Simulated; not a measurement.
# Hg2Pb4Cs4, PBE: a self-consistent calculation at fixed positions

Program: an electronic-structure code (development build), plane waves with its own PAW datasets. The cell is a crystal's, with a point defect. It was generated, and needn't be a real material.

## Input

Lengths are in Å, energies in eV and positions fractional. Keys for the starting density, mixing and convergence are left out.

```yaml
crystal:
  lattice:
    - [8.185762, 0.058726, 0.09423]
    - [0.074119, 10.525724, 0.112451]
    - [0.054239, 0.051284, 4.816526]
  atoms:
    - { symbol: Hg, position: [0.482517, 0.507606, 0.980507] }
    - { symbol: Pb, position: [0.008149, 0.983516, 0.026542] }
    - { symbol: Cs, position: [0.408292, 0.838889, 0.501848] }
    - { symbol: Cs, position: [0.601701, 0.164113, 0.535765] }
    - { symbol: Cs, position: [0.900335, 0.678159, 0.503914] }
    - { symbol: Cs, position: [0.11322, 0.337228, 0.506142] }
    - { symbol: Pb, position: [0.22747, 0.598802, 0.00097] }
    - { symbol: Pb, position: [0.771922, 0.419696, 0.008962] }
    - { symbol: Hg, position: [0.728443, 0.906206, 0.052682] }
    - { symbol: Pb, position: [0.282543, 0.091998, 0.006693] }
kpoints:
  mp_grid: { grid: [3, 2, 4], shift: [0.5, 0.5, 0.0] }
magnetization:
  spin_polarized: false
scf:
  occupations: { method: fermi_dirac }
  lower_state_search: "off"
hamiltonian:
  pseudopotentials: { kind: paw }
  xc: pbe
basis:
  ecutwfc: 420
```

## Result

- Free energy: -97931.0702 eV per cell, -9793.1070 eV per atom (its zero depends on the PAW datasets)
- Energy extrapolated to zero smearing: -97930.9456 eV per cell
- Valence electrons: 132
- k-points at the start of the run: 12
- Spin: not polarised

Electrons near each atom are the smooth valence density's integral over a sphere (radii in Å: Hg 1.40, Pb 1.40, Cs 1.40). The spheres may overlap, only waves up to 11 Å⁻¹ are summed, and the values aren't ionic charges.

| Atom | Electrons |
|---|---|
| Hg 1 | 18.96 |
| Pb 2 | 12.31 |
| Cs 3 | 6.71 |
| Cs 4 | 6.70 |
| Cs 5 | 6.71 |
| Cs 6 | 6.71 |
| Pb 7 | 12.32 |
| Pb 8 | 12.11 |
| Hg 9 | 18.74 |
| Pb 10 | 12.18 |

Long-wave Fourier components of the smooth valence density, as its integral over the cell times exp(-iG·r), in electrons:

| h k l | d, Å | Re | Im |
|---|---|---|---|
| 0 1 0 | 10.523 | -0.64 | 7.32 |
| 1 0 0 | 8.184 | -7.95 | 3.16 |
| 1 1 0 | 6.504 | 7.63 | 7.07 |
| 1 -1 0 | 6.417 | 16.0 | 5.19 |
| 0 2 0 | 5.262 | 36.4 | 5.76 |
| 0 0 1 | 4.815 | 52.4 | -4.59 |
| 1 2 0 | 4.454 | -38.1 | 4.54 |
| 0 1 1 | 4.414 | 1.20 | -1.97 |
| 1 -2 0 | 4.398 | 24.5 | -1.95 |
| 0 1 -1 | 4.344 | -5.70 | 12.5 |
| 1 0 1 | 4.191 | -1.88 | -0.70 |
| 1 0 -1 | 4.109 | -11.1 | 6.29 |
| 2 0 0 | 4.092 | -12.1 | 1.58 |
| 1 1 1 | 3.928 | 25.4 | 7.73 |

This state isn't known to be the ground state.
